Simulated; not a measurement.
# Si2F2Lu, PBE: a self-consistent calculation at fixed positions

Program: an electronic-structure code (development build), plane waves with its own PAW datasets. The cell is a known structure type with other elements put in, at an estimated volume. It was generated, and needn't be a real material.

## Input

Lengths are in Å, energies in eV and positions fractional. Keys for the starting density, mixing and convergence are left out.

```yaml
crystal:
  lattice:
    - [0.0, 3.89776, 0.0]
    - [3.89776, 0.0, 0.0]
    - [1.94888, 1.94888, -4.738698]
  atoms:
    - { symbol: Si, position: [0.375, 0.375, 0.25] }
    - { symbol: Si, position: [0.625, 0.625, 0.75] }
    - { symbol: F, position: [0.75, 0.25, 0.5] }
    - { symbol: F, position: [0.25, 0.75, 0.5] }
    - { symbol: Lu, position: [0.0, 0.0, 0.0] }
kpoints:
  mp_grid: { grid: [5, 5, 4], shift: [0.5, 0.5, 0.5] }
magnetization:
  spin_polarized: false
scf:
  occupations: { method: fermi_dirac }
  lower_state_search: "off"
hamiltonian:
  pseudopotentials: { kind: paw }
  xc: pbe
basis:
  ecutwfc: 420
```

## Result

- Free energy: -17618.2233 eV per cell, -3523.6447 eV per atom (its zero depends on the PAW datasets)
- Energy extrapolated to zero smearing: -17618.1948 eV per cell
- Valence electrons: 47
- k-points at the start of the run: 30
- Spin: not polarised

Electrons near each atom are the smooth valence density's integral over a sphere (radii in Å: Si 1.40, F 0.96, Lu 1.40). The spheres may overlap, only waves up to 11 Å⁻¹ are summed, and the values aren't ionic charges.

| Atom | Electrons |
|---|---|
| Si 1 | 3.27 |
| Si 2 | 3.27 |
| F 3 | 6.68 |
| F 4 | 6.68 |
| Lu 5 | 22.86 |

Long-wave Fourier components of the smooth valence density, as its integral over the cell times exp(-iG·r), in electrons:

| h k l | d, Å | Re | Im |
|---|---|---|---|
| 0 0 1 | 4.739 | 8.71 | 0.00 |
| 0 1 0 | 3.605 | 16.4 | 0.00 |
| 0 1 1 | 3.605 | 16.4 | 0.00 |
| 1 0 0 | 3.605 | 16.4 | 0.00 |
| 1 0 1 | 3.605 | 16.4 | 0.00 |
| 1 1 1 | 2.756 | 7.33 | 0.00 |
| 1 -1 0 | 2.756 | 7.33 | 0.00 |
| 0 1 2 | 2.454 | 15.6 | 0.00 |
| 0 1 -1 | 2.454 | 15.6 | 0.00 |
| 1 0 2 | 2.454 | 15.6 | 0.00 |
| 1 0 -1 | 2.454 | 15.6 | 0.00 |
| 1 1 0 | 2.382 | 24.1 | 0.00 |
| 1 1 2 | 2.382 | 24.1 | 0.00 |
| 1 -1 1 | 2.382 | 24.1 | 0.00 |

This state isn't known to be the ground state.
